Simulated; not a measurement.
# Al5Ni4La2, a composed functional: a self-consistent calculation at fixed positions

Program: an electronic-structure code (development build), plane waves with its own PAW datasets. The cell is a crystal's, with a point defect. It was generated, and needn't be a real material.

## Input

Lengths are in Å, energies in eV and positions fractional. Keys for the starting density, mixing and convergence are left out.

```yaml
crystal:
  lattice:
    - [5.157706, 3.95859, 0.048677]
    - [5.13905, -3.934364, 0.035469]
    - [-0.042494, -0.008661, -5.292671]
  atoms:
    - { symbol: Al, position: [0.538548, 0.061653, 0.260797] }
    - { symbol: Al, position: [0.908414, 0.461384, 0.220965] }
    - { symbol: Al, position: [0.083965, 0.531183, 0.747196] }
    - { symbol: Ni, position: [0.210753, 0.207639, 0.008975] }
    - { symbol: Ni, position: [0.81078, 0.797929, 0.496058] }
    - { symbol: Ni, position: [0.792379, 0.796951, 0.998775] }
    - { symbol: Ni, position: [0.203507, 0.196453, 0.508031] }
    - { symbol: Al, position: [0.072974, 0.944561, 0.747436] }
    - { symbol: Al, position: [0.93347, 0.074151, 0.234796] }
    - { symbol: La, position: [0.653901, 0.324536, 0.766306] }
    - { symbol: La, position: [0.320779, 0.653141, 0.260378] }
kpoints:
  mp_grid: { grid: [3, 3, 4], shift: [0.5, 0.0, 0.5] }
magnetization:
  spin_polarized: false
scf:
  occupations: { method: fermi_dirac, width: 0.0165 }
  lower_state_search: "off"
hamiltonian:
  pseudopotentials: { kind: paw }
  xc: { exchange: { pbe: 0.15, b88: 0.85 }, correlation: lyp }
basis:
  ecutwfc: 420
```

## Result

- Free energy: -38624.9102 eV per cell, -3511.3555 eV per atom (its zero depends on the PAW datasets)
- Energy extrapolated to zero smearing: -38624.9075 eV per cell
- Valence electrons: 109
- k-points at the start of the run: 18
- Spin: not polarised

Electrons near each atom are the smooth valence density's integral over a sphere (radii in Å: Al 1.40, Ni 1.38, La 1.40). The spheres may overlap, only waves up to 11 Å⁻¹ are summed, and the values aren't ionic charges.

| Atom | Electrons |
|---|---|
| Al 1 | 2.24 |
| Al 2 | 2.31 |
| Al 3 | 2.28 |
| Ni 4 | 17.74 |
| Ni 5 | 17.69 |
| Ni 6 | 17.67 |
| Ni 7 | 17.71 |
| Al 8 | 2.27 |
| Al 9 | 2.41 |
| La 10 | 8.21 |
| La 11 | 8.19 |

Long-wave Fourier components of the smooth valence density, as its integral over the cell times exp(-iG·r), in electrons:

| h k l | d, Å | Re | Im |
|---|---|---|---|
| 1 0 0 | 6.278 | 16.7 | -0.74 |
| 0 1 0 | 6.250 | 13.0 | -1.69 |
| 0 0 1 | 5.292 | 0.64 | -2.15 |
| 1 1 0 | 5.148 | -39.6 | 4.28 |
| 1 0 -1 | 4.071 | 5.29 | 1.17 |
| 0 1 -1 | 4.053 | -9.76 | -0.86 |
| 0 1 1 | 4.024 | 6.91 | -1.67 |
| 1 0 1 | 4.022 | -9.61 | 1.73 |
| 1 -1 0 | 3.946 | 53.2 | -1.92 |
| 1 1 -1 | 3.720 | -1.33 | -1.29 |
| 1 1 1 | 3.660 | -2.13 | 0.80 |
| 1 -1 -1 | 3.169 | -8.03 | 0.91 |
| 1 -1 1 | 3.159 | 7.86 | 1.60 |
| 2 1 0 | 3.153 | -45.9 | 0.82 |

This state isn't known to be the ground state.
